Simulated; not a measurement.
# Mn2Cr4O8, PBE +U: a self-consistent calculation at fixed positions

Program: an electronic-structure code (development build), plane waves with its own PAW datasets. The cell is a known structure type with other elements put in, at an estimated volume. It was generated, and needn't be a real material.

## Input

Lengths are in Å, energies in eV and positions fractional. Keys for the starting density, mixing and convergence are left out.

```yaml
crystal:
  lattice:
    - [2.9184768, 0.0, 0.0]
    - [1.4592389, -4.81652347, 0.0]
    - [0.0, 0.0, -9.86829059]
  atoms:
    - { symbol: Mn, position: [0.1128, 0.7744, 0.75] }
    - { symbol: Mn, position: [0.8872, 0.2256, 0.25] }
    - { symbol: Cr, position: [0.3686, 0.2628, 0.9286] }
    - { symbol: Cr, position: [0.6314, 0.7372, 0.4286] }
    - { symbol: Cr, position: [0.6314, 0.7372, 0.0714] }
    - { symbol: Cr, position: [0.3686, 0.2628, 0.5714] }
    - { symbol: O, position: [0.0, 0.0, 0.0] }
    - { symbol: O, position: [0.0, 0.0, 0.5] }
    - { symbol: O, position: [0.4656, 0.0688, 0.75] }
    - { symbol: O, position: [0.5344, 0.9312, 0.25] }
    - { symbol: O, position: [0.264, 0.472, 0.3891] }
    - { symbol: O, position: [0.736, 0.528, 0.8891] }
    - { symbol: O, position: [0.736, 0.528, 0.6109] }
    - { symbol: O, position: [0.264, 0.472, 0.1109] }
kpoints:
  mp_grid: { grid: [6, 4, 2], shift: [0.5, 0.0, 0.5] }
magnetization:
  spin_polarized: true
scf:
  occupations: { method: gaussian, width: 0.1635 }
hamiltonian:
  pseudopotentials: { kind: paw }
  xc: pbe
  hubbard:
    projectors: all-electron-ortho-atomic
    sites:
      - { species: Cr, l: d, u_eff: 5.0 }
      - { species: Mn, l: d, u_eff: 3.25 }
basis:
  ecutwfc: 420
```

## Result

- Free energy: -25840.0355 eV per cell, -1845.7168 eV per atom (its zero depends on the PAW datasets)
- Energy extrapolated to zero smearing: -25840.0355 eV per cell
- Valence electrons: 134
- k-points at the start of the run: 24 (the crystal's symmetry wasn't imposed)
- Spin: collinear
- Total spin moment of the cell: about 0.0 μB

Electrons near each atom are the smooth valence density's integral over a sphere (radii in Å: Mn 1.40, Cr 1.40, O 0.95). The spheres may overlap, only waves up to 11 Å⁻¹ are summed, and the values aren't ionic charges. The spin moments are the program's own, from other spheres that don't overlap.

| Atom | Electrons | Spin moment, μB |
|---|---|---|
| Mn 1 | 14.22 | 4.05 |
| Mn 2 | 14.22 | -4.05 |
| Cr 3 | 13.88 | -2.46 |
| Cr 4 | 13.88 | 2.46 |
| Cr 5 | 13.88 | 2.46 |
| Cr 6 | 13.88 | -2.46 |
| O 7 | 5.76 | 0.00 |
| O 8 | 5.76 | 0.00 |
| O 9 | 5.79 | 0.10 |
| O 10 | 5.79 | -0.10 |
| O 11 | 5.76 | -0.03 |
| O 12 | 5.76 | 0.03 |
| O 13 | 5.76 | 0.03 |
| O 14 | 5.76 | -0.03 |

Long-wave Fourier components of the smooth valence density, as the integral over the cell of the density times exp(-iG·r), in electrons:

| h k l | d, Å | Re | Im |
|---|---|---|---|
| 0 0 2 | 4.934 | 7.34 | 0.00 |
| 0 1 0 | 4.816 | -0.47 | 0.00 |
| 0 1 1 | 4.329 | -2.78 | 0.00 |
| 0 1 -1 | 4.329 | 2.78 | 0.00 |
| 0 1 2 | 3.447 | -8.00 | 0.00 |
| 0 1 -2 | 3.447 | -8.00 | 0.00 |
| 1 1 0 | 2.793 | -10.2 | 0.00 |
| 1 0 0 | 2.793 | -10.2 | 0.00 |
| 0 1 3 | 2.716 | 46.7 | 0.00 |
| 0 1 -3 | 2.716 | -46.7 | 0.00 |
| 1 1 1 | 2.688 | -14.6 | 0.00 |
| 1 1 -1 | 2.688 | 14.6 | 0.00 |
| 1 0 1 | 2.688 | 14.6 | 0.00 |
| 1 0 -1 | 2.688 | -14.6 | 0.00 |

This state isn't known to be the ground state.
